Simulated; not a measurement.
# In2Sb4S8Br2, PBE: a self-consistent calculation at fixed positions

Program: an electronic-structure code (development build), plane waves with its own PAW datasets. The cell is a known structure type with other elements put in, then strained and with its atoms displaced. It was generated, and needn't be a real material.

## Input

Lengths are in Å, energies in eV and positions fractional. Keys for the starting density, mixing and convergence are left out.

```yaml
crystal:
  lattice:
    - [0.079438, 3.88752, -0.026637]
    - [9.741425, -1.738803, -0.107091]
    - [-4.355834, 1.919355, -9.754384]
  atoms:
    - { symbol: In, position: [0.126781, 0.882582, 0.549422] }
    - { symbol: In, position: [0.752974, 0.12259, 0.454291] }
    - { symbol: Sb, position: [0.501514, 0.691314, 0.780565] }
    - { symbol: Sb, position: [0.586973, 0.308014, 0.218841] }
    - { symbol: Sb, position: [0.768744, 0.685335, 0.09813] }
    - { symbol: Sb, position: [0.186719, 0.30075, 0.909697] }
    - { symbol: S, position: [0.200961, 0.49614, 0.129857] }
    - { symbol: S, position: [0.785916, 0.485434, 0.844368] }
    - { symbol: S, position: [0.390888, 0.818425, 0.016607] }
    - { symbol: S, position: [0.521726, 0.182902, 0.985195] }
    - { symbol: S, position: [0.030203, 0.865955, 0.775178] }
    - { symbol: S, position: [0.983368, 0.134633, 0.189394] }
    - { symbol: Br, position: [0.626612, 0.680244, 0.451585] }
    - { symbol: Br, position: [0.443369, 0.323468, 0.518739] }
    - { symbol: S, position: [0.303197, 0.907987, 0.329816] }
    - { symbol: S, position: [0.748854, 0.065503, 0.667437] }
kpoints:
  mp_grid: { grid: [5, 2, 2], shift: [0.5, 0.0, 0.5] }
magnetization:
  spin_polarized: false
scf:
  occupations: { method: fermi_dirac }
  lower_state_search: "off"
hamiltonian:
  pseudopotentials: { kind: paw }
  xc: pbe
basis:
  ecutwfc: 420
```

## Result

- Free energy: -49919.6184 eV per cell, -3119.9761 eV per atom (its zero depends on the PAW datasets)
- Energy extrapolated to zero smearing: -49919.6171 eV per cell
- Valence electrons: 148
- k-points at the start of the run: 10
- Spin: not polarised

Electrons near each atom are the smooth valence density's integral over a sphere (radii in Å: In 1.40, Sb 1.40, S 1.32, Br 1.40). The spheres may overlap, only waves up to 11 Å⁻¹ are summed, and the values aren't ionic charges.

| Atom | Electrons |
|---|---|
| In 1 | 11.66 |
| In 2 | 11.53 |
| Sb 3 | 13.07 |
| Sb 4 | 13.13 |
| Sb 5 | 12.88 |
| Sb 6 | 13.13 |
| S 7 | 5.39 |
| S 8 | 5.24 |
| S 9 | 5.40 |
| S 10 | 5.53 |
| S 11 | 5.35 |
| S 12 | 5.33 |
| Br 13 | 6.15 |
| Br 14 | 6.25 |
| S 15 | 5.31 |
| S 16 | 5.39 |

Long-wave Fourier components of the smooth valence density, as its integral over the cell times exp(-iG·r), in electrons:

| h k l | d, Å | Re | Im |
|---|---|---|---|
| 0 0 1 | 9.794 | 8.42 | -0.64 |
| 0 1 0 | 8.959 | 2.74 | -0.48 |
| 0 1 -1 | 8.524 | -11.0 | -3.43 |
| 0 1 1 | 5.590 | -37.5 | -0.43 |
| 0 1 -2 | 5.277 | -1.55 | -1.89 |
| 0 0 2 | 4.897 | 7.45 | -1.29 |
| 0 2 -1 | 4.878 | -13.3 | -3.76 |
| 0 2 0 | 4.479 | -31.8 | 0.33 |
| 0 2 -2 | 4.262 | 0.02 | 2.17 |
| 1 0 0 | 3.812 | -12.8 | 8.49 |
| 1 -1 1 | 3.764 | -4.14 | 10.8 |
| 0 1 2 | 3.716 | 19.4 | -3.49 |
| 1 0 1 | 3.709 | 9.37 | -1.43 |
| 1 -1 0 | 3.631 | 11.9 | -3.06 |

This state isn't known to be the ground state.
